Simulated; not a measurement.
# Br6SnCs2, a composed functional: a self-consistent calculation at fixed positions

Program: an electronic-structure code (development build), plane waves with its own PAW datasets. The cell is a known structure type with other elements put in, at an estimated volume. It was generated, and needn't be a real material.

## Input

Lengths are in Å, energies in eV and positions fractional. Keys for the starting density, mixing and convergence are left out.

```yaml
crystal:
  lattice:
    - [0.0, 5.306123, 5.306123]
    - [5.306123, 0.0, 5.306123]
    - [5.306123, 5.306123, 0.0]
  atoms:
    - { symbol: Br, position: [0.74535, 0.25465, 0.25465] }
    - { symbol: Br, position: [0.25465, 0.74535, 0.25465] }
    - { symbol: Br, position: [0.25465, 0.74535, 0.74535] }
    - { symbol: Br, position: [0.74535, 0.25465, 0.74535] }
    - { symbol: Br, position: [0.25465, 0.25465, 0.74535] }
    - { symbol: Br, position: [0.74535, 0.74535, 0.25465] }
    - { symbol: Sn, position: [0.5, 0.5, 0.5] }
    - { symbol: Cs, position: [0.25, 0.25, 0.25] }
    - { symbol: Cs, position: [0.75, 0.75, 0.75] }
kpoints:
  mp_grid: { grid: [3, 3, 3], shift: [0.0, 0.0, 0.0] }
magnetization:
  spin_polarized: false
scf:
  occupations: { method: fermi_dirac, width: 0.1048 }
  lower_state_search: "off"
hamiltonian:
  pseudopotentials: { kind: paw }
  xc: { exchange: r2scan, correlation: pbesol }
basis:
  ecutwfc: 500
```

## Result

- Free energy: -34247.7671 eV per cell, -3805.3075 eV per atom (its zero depends on the PAW datasets)
- Energy extrapolated to zero smearing: -34247.7671 eV per cell
- Valence electrons: 74
- k-points at the start of the run: 4
- Spin: not polarised

Electrons near each atom are the smooth valence density's integral over a sphere (radii in Å: Br 1.40, Sn 1.40, Cs 1.40). The spheres may overlap, only waves up to 11 Å⁻¹ are summed, and the values aren't ionic charges.

| Atom | Electrons |
|---|---|
| Br 1 | 6.14 |
| Br 2 | 6.14 |
| Br 3 | 6.14 |
| Br 4 | 6.14 |
| Br 5 | 6.14 |
| Br 6 | 6.14 |
| Sn 7 | 12.12 |
| Cs 8 | 6.69 |
| Cs 9 | 6.69 |

Long-wave Fourier components of the smooth valence density, as its integral over the cell times exp(-iG·r), in electrons:

| h k l | d, Å | Re | Im |
|---|---|---|---|
| 0 0 1 | 6.127 | -12.8 | 0.00 |
| 0 1 0 | 6.127 | -12.8 | 0.00 |
| 1 0 0 | 6.127 | -12.8 | 0.00 |
| 1 1 1 | 6.127 | -12.8 | 0.00 |
| 0 1 1 | 5.306 | 9.70 | 0.00 |
| 1 0 1 | 5.306 | 9.70 | 0.00 |
| 1 1 0 | 5.306 | 9.70 | 0.00 |
| 0 1 -1 | 3.752 | 9.87 | 0.00 |
| 1 0 -1 | 3.752 | 9.87 | 0.00 |
| 1 1 2 | 3.752 | 9.87 | 0.00 |
| 1 2 1 | 3.752 | 9.87 | 0.00 |
| 1 -1 0 | 3.752 | 9.87 | 0.00 |
| 2 1 1 | 3.752 | 9.87 | 0.00 |
| 0 1 2 | 3.200 | -8.26 | 0.00 |

This state isn't known to be the ground state.
